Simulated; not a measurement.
# Fe2B2Gd, r2SCAN: a self-consistent calculation at fixed positions

Program: an electronic-structure code (development build), plane waves with its own PAW datasets. The cell is strained, with displaced atoms. It was generated, and needn't be a real material.

## Input

Lengths are in Å, energies in eV and positions fractional. Keys for the starting density, mixing and convergence are left out.

```yaml
crystal:
  lattice:
    - [-0.02485, 3.511396, 0.037455]
    - [3.629979, -0.02485, -0.032348]
    - [1.845781, 1.693232, -4.571326]
  atoms:
    - { symbol: Fe, position: [0.787049, 0.257228, 0.485546] }
    - { symbol: Fe, position: [0.267533, 0.737127, 0.488015] }
    - { symbol: B, position: [0.367366, 0.370909, 0.217921] }
    - { symbol: B, position: [0.582946, 0.618832, 0.756329] }
    - { symbol: Gd, position: [0.947266, 0.024715, 0.012723] }
kpoints:
  mp_grid: { grid: [5, 5, 4], shift: [0.5, 0.5, 0.0] }
magnetization:
  spin_polarized: false
scf:
  occupations: { method: fermi_dirac, width: 0.0114 }
  lower_state_search: standard
hamiltonian:
  pseudopotentials: { kind: paw }
  xc: r2scan
basis:
  ecutwfc: 500
```

## Result

- Free energy: -18622.7752 eV per cell, -3724.5550 eV per atom (its zero depends on the PAW datasets)
- Energy extrapolated to zero smearing: -18622.7733 eV per cell
- Valence electrons: 56
- k-points at the start of the run: 51
- Spin: not polarised

Electrons near each atom are the smooth valence density's integral over a sphere (radii in Å: Fe 1.40, B 1.15, Gd 1.40). The spheres may overlap, only waves up to 11 Å⁻¹ are summed, and the values aren't ionic charges.

| Atom | Electrons |
|---|---|
| Fe 1 | 16.28 |
| Fe 2 | 16.32 |
| B 3 | 2.95 |
| B 4 | 2.90 |
| Gd 5 | 16.10 |

Long-wave Fourier components of the smooth valence density, as its integral over the cell times exp(-iG·r), in electrons:

| h k l | d, Å | Re | Im |
|---|---|---|---|
| 0 0 1 | 4.572 | -13.0 | -3.37 |
| 0 1 1 | 3.394 | 10.1 | -2.90 |
| 0 1 0 | 3.353 | 7.52 | -1.91 |
| 1 0 0 | 3.301 | 9.77 | 3.06 |
| 1 0 1 | 3.254 | 7.46 | 2.39 |
| 1 -1 0 | 2.541 | -10.3 | 8.35 |
| 1 1 1 | 2.506 | -9.51 | 2.87 |
| 0 1 2 | 2.355 | 7.78 | -2.52 |
| 1 0 -1 | 2.326 | 6.99 | 3.65 |
| 0 1 -1 | 2.314 | 10.4 | -0.76 |
| 0 0 2 | 2.286 | 24.8 | 1.61 |
| 1 0 2 | 2.278 | 9.50 | 1.68 |
| 1 -1 -1 | 2.248 | 24.8 | -0.89 |
| 1 1 0 | 2.200 | 25.5 | -1.46 |

This state isn't known to be the ground state.
